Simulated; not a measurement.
# EuCd4In8, PBE: a self-consistent calculation at fixed positions

Program: an electronic-structure code (development build), plane waves with its own PAW datasets. The cell is a known structure type with other elements put in, then strained and with its atoms displaced. It was generated, and needn't be a real material.

## Input

Lengths are in Å, energies in eV and positions fractional. Keys for the starting density, mixing and convergence are left out.

```yaml
crystal:
  lattice:
    - [-0.009377, -0.025539, 5.887687]
    - [4.996553, -4.9534, 2.95761]
    - [5.054257, 5.001727, -2.973583]
  atoms:
    - { symbol: Eu, position: [0.017206, 0.028658, 0.05928] }
    - { symbol: Cd, position: [0.566848, 0.999919, 0.537582] }
    - { symbol: Cd, position: [0.509545, 0.500362, 0.05147] }
    - { symbol: Cd, position: [0.065971, 0.98266, 0.529946] }
    - { symbol: Cd, position: [0.061986, 0.464546, 0.050145] }
    - { symbol: In, position: [0.010823, 0.335142, 0.355535] }
    - { symbol: In, position: [0.422521, 0.664341, 0.326282] }
    - { symbol: In, position: [0.956127, 0.63083, 0.585878] }
    - { symbol: In, position: [0.63712, 0.35641, 0.599841] }
    - { symbol: In, position: [0.488171, 0.796685, 0.762489] }
    - { symbol: In, position: [0.306241, 0.187426, 0.780807] }
    - { symbol: In, position: [0.478852, 0.215033, 0.191077] }
    - { symbol: In, position: [0.804536, 0.77088, 0.222425] }
kpoints:
  mp_grid: { grid: [4, 3, 3], shift: [0.0, 0.0, 0.0] }
magnetization:
  spin_polarized: false
scf:
  occupations: { method: fermi_dirac }
  lower_state_search: "off"
hamiltonian:
  pseudopotentials: { kind: paw }
  xc: pbe
basis:
  ecutwfc: 420
```

## Result

- Free energy: -86555.3249 eV per cell, -6658.1019 eV per atom (its zero depends on the PAW datasets)
- Energy extrapolated to zero smearing: -86554.8242 eV per cell
- Valence electrons: 201
- k-points at the start of the run: 19
- Spin: not polarised

Electrons near each atom are the smooth valence density's integral over a sphere (radii in Å: Eu 1.40, Cd 1.40, In 1.40). The spheres may overlap, only waves up to 11 Å⁻¹ are summed, and the values aren't ionic charges.

| Atom | Electrons |
|---|---|
| Eu 1 | 14.77 |
| Cd 2 | 18.94 |
| Cd 3 | 19.00 |
| Cd 4 | 19.04 |
| Cd 5 | 19.03 |
| In 6 | 11.66 |
| In 7 | 11.71 |
| In 8 | 11.59 |
| In 9 | 11.46 |
| In 10 | 11.65 |
| In 11 | 11.62 |
| In 12 | 11.76 |
| In 13 | 11.60 |

Long-wave Fourier components of the smooth valence density, as its integral over the cell times exp(-iG·r), in electrons:

| h k l | d, Å | Re | Im |
|---|---|---|---|
| 0 0 1 | 7.098 | -9.53 | -15.2 |
| 0 1 0 | 7.029 | -0.01 | -4.76 |
| 1 0 -1 | 5.087 | -4.12 | -1.78 |
| 1 1 -1 | 5.084 | -3.37 | 9.93 |
| 1 1 0 | 5.073 | -7.38 | -4.44 |
| 1 0 0 | 5.045 | -4.32 | -3.77 |
| 0 1 1 | 5.025 | -34.4 | 8.69 |
| 0 1 -1 | 4.965 | -33.4 | -26.9 |
| 1 0 -2 | 3.587 | 12.9 | 5.11 |
| 1 1 -2 | 3.575 | 1.18 | 11.6 |
| 1 1 1 | 3.564 | 10.7 | -3.73 |
| 1 2 0 | 3.560 | 10.1 | 2.17 |
| 1 -1 -1 | 3.556 | 9.07 | 20.9 |
| 1 2 -1 | 3.553 | 0.42 | 0.98 |

This state isn't known to be the ground state.
